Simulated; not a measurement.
# KTeCu4AuS2, PBE: a self-consistent calculation at fixed positions

Program: an electronic-structure code (development build), plane waves with its own PAW datasets. The cell is a crystal's, with a point defect. It was generated, and needn't be a real material.

## Input

Lengths are in Å, energies in eV and positions fractional. Keys for the starting density, mixing and convergence are left out.

```yaml
crystal:
  lattice:
    - [4.061774, 0.058155, -0.026155]
    - [0.058155, 3.963694, -0.033011]
    - [-0.068539, -0.086506, 10.813762]
  atoms:
    - { symbol: K, position: [0.436817, 0.59097, 0.500956] }
    - { symbol: Te, position: [0.550248, 0.567813, 0.002111] }
    - { symbol: Cu, position: [0.995488, 0.943675, 0.031423] }
    - { symbol: Au, position: [0.049032, 0.558572, 0.205026] }
    - { symbol: Cu, position: [0.501476, 0.017225, 0.193671] }
    - { symbol: Cu, position: [0.021779, 0.517523, 0.80785] }
    - { symbol: Cu, position: [0.540239, 0.024953, 0.806638] }
    - { symbol: S, position: [0.967102, 0.025764, 0.302633] }
    - { symbol: S, position: [0.925809, 0.964033, 0.671769] }
kpoints:
  mp_grid: { grid: [5, 5, 2], shift: [0.5, 0.0, 0.5] }
magnetization:
  spin_polarized: false
scf:
  occupations: { method: fermi_dirac }
  lower_state_search: "off"
hamiltonian:
  pseudopotentials: { kind: paw }
  xc: pbe
basis:
  ecutwfc: 420
```

## Result

- Free energy: -49972.1754 eV per cell, -5552.4639 eV per atom (its zero depends on the PAW datasets)
- Energy extrapolated to zero smearing: -49972.1599 eV per cell
- Valence electrons: 132
- k-points at the start of the run: 25
- Spin: not polarised

Electrons near each atom are the smooth valence density's integral over a sphere (radii in Å: K 1.40, Te 1.40, Cu 1.40, Au 1.40, S 1.32). The spheres may overlap, only waves up to 11 Å⁻¹ are summed, and the values aren't ionic charges.

| Atom | Electrons |
|---|---|
| K 1 | 7.83 |
| Te 2 | 14.20 |
| Cu 3 | 18.67 |
| Au 4 | 18.28 |
| Cu 5 | 18.71 |
| Cu 6 | 18.30 |
| Cu 7 | 18.45 |
| S 8 | 5.77 |
| S 9 | 5.37 |

Long-wave Fourier components of the smooth valence density, as its integral over the cell times exp(-iG·r), in electrons:

| h k l | d, Å | Re | Im |
|---|---|---|---|
| 0 0 1 | 10.812 | 45.0 | -4.27 |
| 0 0 2 | 5.406 | -22.8 | -5.29 |
| 1 0 0 | 4.060 | 4.48 | 1.85 |
| 0 1 0 | 3.962 | 9.62 | 16.6 |
| 1 0 -1 | 3.817 | 12.5 | 5.66 |
| 1 0 1 | 3.786 | 0.00 | 3.83 |
| 0 1 -1 | 3.740 | 4.71 | 12.6 |
| 0 1 1 | 3.701 | 12.1 | 1.51 |
| 0 0 3 | 3.604 | -27.0 | -5.79 |
| 1 0 -2 | 3.266 | -1.00 | 4.07 |
| 1 0 2 | 3.227 | -4.94 | -0.08 |
| 0 1 -2 | 3.220 | -10.8 | 19.3 |
| 0 1 2 | 3.171 | -1.15 | 0.31 |
| 1 1 0 | 2.877 | -20.9 | 18.1 |

This state isn't known to be the ground state.
